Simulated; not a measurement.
# Cs2PdCl4, r2SCANh: a self-consistent calculation at fixed positions

Program: an electronic-structure code (development build), plane waves with its own PAW datasets. The cell is strained, with displaced atoms. It was generated, and needn't be a real material.

## Input

Lengths are in Å, energies in eV and positions fractional. Keys for the starting density, mixing and convergence are left out.

```yaml
crystal:
  lattice:
    - [7.226077, 0.024075, -0.002035]
    - [0.024075, 7.230695, 0.006107]
    - [-0.001284, 0.003854, 4.553264]
  atoms:
    - { symbol: Cs, position: [0.998515, 0.500742, 0.501299] }
    - { symbol: Cs, position: [0.504795, 0.003222, 0.495586] }
    - { symbol: Pd, position: [0.007134, 0.001895, 0.997847] }
    - { symbol: Cl, position: [0.210938, 0.224191, 0.999912] }
    - { symbol: Cl, position: [0.779114, 0.219033, 0.000823] }
    - { symbol: Cl, position: [0.769614, 0.777221, 0.004174] }
    - { symbol: Cl, position: [0.218548, 0.778771, 0.993367] }
kpoints:
  mp_grid: { grid: [2, 2, 2], shift: [0, 0, 0] }
magnetization:
  spin_polarized: false
scf:
  occupations: { method: fermi_dirac, width: 0.0289 }
hamiltonian:
  pseudopotentials: { kind: paw }
  xc: r2scanh
basis:
  ecutwfc: 500
```

## Result

The hybrid ran on the mesh above. Its free energy and density were then corrected to a 3×3×4 mesh, by adding the change that an r2SCAN run showed between the two meshes.

- Free energy: -22702.5476 eV per cell, -3243.2211 eV per atom (its zero depends on the PAW datasets)
- Valence electrons: 64
- k-points at the start of the run: 8
- Spin: not polarised

Electrons near each atom are the smooth valence density's integral over a sphere (radii in Å: Cs 1.40, Pd 1.40, Cl 1.28). The spheres may overlap, only waves up to 11 Å⁻¹ are summed, and the values aren't ionic charges.

| Atom | Electrons |
|---|---|
| Cs 1 | 6.70 |
| Cs 2 | 6.70 |
| Pd 3 | 17.59 |
| Cl 4 | 6.35 |
| Cl 5 | 6.30 |
| Cl 6 | 6.26 |
| Cl 7 | 6.33 |

Long-wave Fourier components of the smooth valence density, as the integral over the cell of the density times exp(-iG·r), in electrons:

| h k l | d, Å | Re | Im |
|---|---|---|---|
| 0 1 0 | 7.231 | 21.0 | -0.28 |
| 1 0 0 | 7.226 | 21.2 | -0.27 |
| 1 1 0 | 5.128 | 3.98 | -1.05 |
| 1 -1 0 | 5.094 | 4.08 | 0.19 |
| 0 0 1 | 4.553 | 25.0 | 0.15 |
| 0 1 1 | 3.856 | 16.7 | -0.05 |
| 1 0 -1 | 3.853 | 16.6 | -1.00 |
| 1 0 1 | 3.851 | 17.3 | -0.28 |
| 0 1 -1 | 3.850 | 16.9 | -0.11 |
| 0 2 0 | 3.615 | 4.79 | -0.57 |
| 2 0 0 | 3.613 | 4.92 | -2.48 |
| 1 1 1 | 3.406 | 20.6 | -0.73 |
| 1 1 -1 | 3.404 | 20.5 | -1.72 |
| 1 -1 -1 | 3.397 | 20.5 | 0.13 |

This state isn't known to be the ground state.
